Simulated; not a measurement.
# Cr2OBr2, a composed functional: a self-consistent calculation at fixed positions

Program: an electronic-structure code (development build), plane waves with its own PAW datasets. The cell is a crystal's, with a point defect. It was generated, and needn't be a real material.

## Input

Lengths are in Å, energies in eV and positions fractional. Keys for the starting density, mixing and convergence are left out.

```yaml
crystal:
  lattice:
    - [3.722, -0.073286, -0.126555]
    - [-0.061315, 3.299314, 0.034885]
    - [-0.273881, 0.090236, 8.228482]
  atoms:
    - { symbol: Cr, position: [0.206908, 0.241726, 0.108896], spin: 3.0 }
    - { symbol: Cr, position: [0.755011, 0.772271, 0.890186], spin: 3.0 }
    - { symbol: O, position: [0.243337, 0.690094, 0.976984] }
    - { symbol: Br, position: [0.227715, 0.694733, 0.321647] }
    - { symbol: Br, position: [0.75279, 0.24205, 0.664866] }
kpoints:
  mp_grid: { grid: [5, 6, 3], shift: [0, 0, 0] }
magnetization:
  spin_polarized: true
scf:
  occupations: { method: fermi_dirac }
hamiltonian:
  pseudopotentials: { kind: paw }
  xc: { exchange: pbesol, correlation: pbesol, exx: { coeff: 0.238 } }
basis:
  ecutwfc: 420
```

## Result

- Free energy: -12779.0614 eV per cell, -2555.8123 eV per atom (its zero depends on the PAW datasets)
- Energy extrapolated to zero smearing: -12779.0613 eV per cell
- Valence electrons: 48
- k-points at the start of the run: 46
- Spin: collinear
- Total spin moment of the cell: about 0.0 μB

Electrons near each atom are the smooth valence density's integral over a sphere (radii in Å: Cr 1.40, O 0.95, Br 1.40). The spheres may overlap, only waves up to 11 Å⁻¹ are summed, and the values aren't ionic charges. The spin moments are the program's own, from other spheres that don't overlap.

| Atom | Electrons | Spin moment, μB |
|---|---|---|
| Cr 1 | 13.70 | -2.65 |
| Cr 2 | 13.36 | 2.76 |
| O 3 | 5.82 | 0.02 |
| Br 4 | 6.24 | 0.02 |
| Br 5 | 6.16 | -0.03 |

Long-wave Fourier components of the smooth valence density, as its integral over the cell times exp(-iG·r), in electrons:

| h k l | d, Å | Re | Im |
|---|---|---|---|
| 0 0 1 | 8.213 | 20.0 | 0.64 |
| 0 0 2 | 4.107 | 4.32 | 1.05 |
| 1 0 0 | 3.714 | 4.03 | -4.63 |
| 1 0 -1 | 3.472 | 20.6 | -2.97 |
| 1 0 1 | 3.302 | -15.2 | -6.52 |
| 0 1 0 | 3.297 | -0.80 | 4.08 |
| 0 1 1 | 3.081 | -7.25 | 5.69 |
| 0 1 -1 | 3.039 | 7.54 | 2.97 |
| 1 0 -2 | 2.851 | 12.5 | -2.07 |
| 0 0 3 | 2.738 | 0.28 | 2.26 |
| 1 0 2 | 2.667 | -11.4 | -5.42 |
| 0 1 2 | 2.596 | -21.5 | 2.88 |
| 0 1 -2 | 2.547 | 19.8 | 3.54 |
| 1 -1 0 | 2.512 | 8.79 | 4.61 |

This state isn't known to be the ground state.
